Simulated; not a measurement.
# P2Cu2Th, BLYP: a self-consistent calculation at fixed positions

Program: an electronic-structure code (development build), plane waves with its own PAW datasets. The cell is strained, with displaced atoms. It was generated, and needn't be a real material.

## Input

Lengths are in Å, energies in eV and positions fractional. Keys for the starting density, mixing and convergence are left out.

```yaml
crystal:
  lattice:
    - [2.072048, 3.418041, -0.014385]
    - [-2.051984, 3.406456, -0.071196]
    - [0.091239, -0.079354, 6.341702]
  atoms:
    - { symbol: P, position: [0.34845, 0.382849, 0.258575] }
    - { symbol: P, position: [0.610532, 0.687962, 0.730893] }
    - { symbol: Cu, position: [0.266199, 0.27085, 0.637046] }
    - { symbol: Cu, position: [0.735723, 0.688458, 0.387098] }
    - { symbol: Th, position: [0.020213, 0.007037, 0.979212] }
kpoints:
  mp_grid: { grid: [5, 5, 3], shift: [0.0, 0.0, 0.0] }
magnetization:
  spin_polarized: false
scf:
  occupations: { method: fermi_dirac }
  lower_state_search: "off"
hamiltonian:
  pseudopotentials: { kind: paw }
  xc: blyp
basis:
  ecutwfc: 420
```

## Result

- Free energy: -28056.0565 eV per cell, -5611.2113 eV per atom (its zero depends on the PAW datasets)
- Energy extrapolated to zero smearing: -28056.0536 eV per cell
- Valence electrons: 60
- k-points at the start of the run: 38
- Spin: not polarised

Electrons near each atom are the smooth valence density's integral over a sphere (radii in Å: P 1.39, Cu 1.40, Th 1.40). The spheres may overlap, only waves up to 11 Å⁻¹ are summed, and the values aren't ionic charges.

| Atom | Electrons |
|---|---|
| P 1 | 4.79 |
| P 2 | 5.13 |
| Cu 3 | 18.84 |
| Cu 4 | 18.75 |
| Th 5 | 8.67 |

Long-wave Fourier components of the smooth valence density, as its integral over the cell times exp(-iG·r), in electrons:

| h k l | d, Å | Re | Im |
|---|---|---|---|
| 0 0 1 | 6.338 | -16.8 | 3.03 |
| 1 0 0 | 3.538 | -1.26 | -1.13 |
| 0 1 0 | 3.519 | -5.54 | -0.58 |
| 1 1 0 | 3.411 | -24.8 | -4.28 |
| 0 0 2 | 3.169 | 0.03 | 0.89 |
| 0 1 -1 | 3.126 | -7.16 | -4.66 |
| 1 0 1 | 3.104 | 24.2 | -2.36 |
| 1 0 -1 | 3.075 | -11.9 | -2.06 |
| 1 1 -1 | 3.036 | 26.1 | 4.55 |
| 0 1 1 | 3.029 | 26.3 | 2.24 |
| 1 1 1 | 2.973 | 19.5 | 0.19 |
| 0 1 -2 | 2.400 | 27.1 | 5.97 |
| 1 0 2 | 2.374 | -21.7 | 4.65 |
| 1 1 -2 | 2.352 | -6.09 | -3.33 |

This state isn't known to be the ground state.
